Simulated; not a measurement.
# PY, r2SCAN: a self-consistent calculation at fixed positions

Program: an electronic-structure code (development build), plane waves with its own PAW datasets. The cell is a known structure type with other elements put in, at an estimated volume. It was generated, and needn't be a real material.

## Input

Lengths are in Å, energies in eV and positions fractional. Keys for the starting density, mixing and convergence are left out.

```yaml
crystal:
  lattice:
    - [0.0, 2.884847, 2.884847]
    - [2.884847, 0.0, 2.884847]
    - [2.884847, 2.884847, 0.0]
  atoms:
    - { symbol: P, position: [0.0, 0.0, 0.0] }
    - { symbol: "Y", position: [0.5, 0.5, 0.5] }
kpoints:
  mp_grid: { grid: [5, 5, 5], shift: [0.0, 0.0, 0.0] }
magnetization:
  spin_polarized: false
scf:
  occupations: { method: fermi_dirac }
  lower_state_search: "off"
hamiltonian:
  pseudopotentials: { kind: paw }
  xc: r2scan
basis:
  ecutwfc: 500
```

## Result

- Free energy: -4622.6183 eV per cell, -2311.3091 eV per atom (its zero depends on the PAW datasets)
- Energy extrapolated to zero smearing: -4622.6140 eV per cell
- Valence electrons: 16
- k-points at the start of the run: 10
- Spin: not polarised

Electrons near each atom are the smooth valence density's integral over a sphere (radii in Å: P 1.39, Y 1.40). The spheres may overlap, only waves up to 11 Å⁻¹ are summed, and the values aren't ionic charges.

| Atom | Electrons |
|---|---|
| P 1 | 4.61 |
| Y 2 | 8.77 |

Long-wave Fourier components of the smooth valence density, as the integral over the cell of the density times exp(-iG·r), in electrons:

| h k l | d, Å | Re | Im |
|---|---|---|---|
| 0 0 1 | 3.331 | -3.52 | 0.00 |
| 0 1 0 | 3.331 | -3.52 | 0.00 |
| 1 0 0 | 3.331 | -3.52 | 0.00 |
| 1 1 1 | 3.331 | -3.52 | 0.00 |
| 0 1 1 | 2.885 | 6.66 | 0.00 |
| 1 0 1 | 2.885 | 6.66 | 0.00 |
| 1 1 0 | 2.885 | 6.66 | 0.00 |
| 0 1 -1 | 2.040 | 3.27 | 0.00 |
| 1 0 -1 | 2.040 | 3.27 | 0.00 |
| 1 1 2 | 2.040 | 3.27 | 0.00 |
| 1 2 1 | 2.040 | 3.27 | 0.00 |
| 1 -1 0 | 2.040 | 3.27 | 0.00 |
| 2 1 1 | 2.040 | 3.27 | 0.00 |
| 0 1 2 | 1.740 | -2.16 | 0.00 |

This state isn't known to be the ground state.
